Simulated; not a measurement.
# F6Rb2KBe, r2SCAN: a self-consistent calculation at fixed positions

Program: an electronic-structure code (development build), plane waves with its own PAW datasets. The cell is a known structure type with other elements put in, at an estimated volume. It was generated, and needn't be a real material.

## Input

Lengths are in Å, energies in eV and positions fractional. Keys for the starting density, mixing and convergence are left out.

```yaml
crystal:
  lattice:
    - [0.0, 4.331121, 4.331121]
    - [4.331121, 0.0, 4.331121]
    - [4.331121, 4.331121, 0.0]
  atoms:
    - { symbol: F, position: [0.78, 0.22, 0.22] }
    - { symbol: F, position: [0.22, 0.78, 0.22] }
    - { symbol: F, position: [0.22, 0.78, 0.78] }
    - { symbol: F, position: [0.78, 0.22, 0.78] }
    - { symbol: F, position: [0.22, 0.22, 0.78] }
    - { symbol: F, position: [0.78, 0.78, 0.22] }
    - { symbol: Rb, position: [0.25, 0.25, 0.25] }
    - { symbol: Rb, position: [0.75, 0.75, 0.75] }
    - { symbol: K, position: [0.5, 0.5, 0.5] }
    - { symbol: Be, position: [0.0, 0.0, 0.0] }
kpoints:
  mp_grid: { grid: [4, 4, 4], shift: [0.0, 0.0, 0.0] }
magnetization:
  spin_polarized: false
scf:
  occupations: { method: cold, width: 0.1331 }
  lower_state_search: "off"
hamiltonian:
  pseudopotentials: { kind: paw }
  xc: r2scan
basis:
  ecutwfc: 500
```

## Result

- Free energy: -13059.4972 eV per cell, -1305.9497 eV per atom (its zero depends on the PAW datasets)
- Energy extrapolated to zero smearing: -13059.5096 eV per cell
- Valence electrons: 71
- k-points at the start of the run: 8
- Spin: not polarised

Electrons near each atom are the smooth valence density's integral over a sphere (radii in Å: F 0.96, Rb 1.40, K 1.40, Be 1.31). The spheres may overlap, only waves up to 11 Å⁻¹ are summed, and the values aren't ionic charges.

| Atom | Electrons |
|---|---|
| F 1 | 6.67 |
| F 2 | 6.67 |
| F 3 | 6.67 |
| F 4 | 6.67 |
| F 5 | 6.67 |
| F 6 | 6.67 |
| Rb 7 | 7.45 |
| Rb 8 | 7.45 |
| K 9 | 7.99 |
| Be 10 | 2.14 |

Long-wave Fourier components of the smooth valence density, as its integral over the cell times exp(-iG·r), in electrons:

| h k l | d, Å | Re | Im |
|---|---|---|---|
| 0 0 1 | 5.001 | 1.32 | 0.00 |
| 0 1 0 | 5.001 | 1.32 | 0.00 |
| 1 0 0 | 5.001 | 1.32 | 0.00 |
| 1 1 1 | 5.001 | 1.32 | 0.00 |
| 0 1 1 | 4.331 | 9.08 | 0.00 |
| 1 0 1 | 4.331 | 9.08 | 0.00 |
| 1 1 0 | 4.331 | 9.08 | 0.00 |
| 0 1 -1 | 3.063 | 4.54 | 0.00 |
| 1 0 -1 | 3.063 | 4.54 | 0.00 |
| 1 1 2 | 3.063 | 4.54 | 0.00 |
| 1 2 1 | 3.063 | 4.54 | 0.00 |
| 1 -1 0 | 3.063 | 4.54 | 0.00 |
| 2 1 1 | 3.063 | 4.54 | 0.00 |
| 0 1 2 | 2.612 | -5.86 | 0.00 |

This state isn't known to be the ground state.
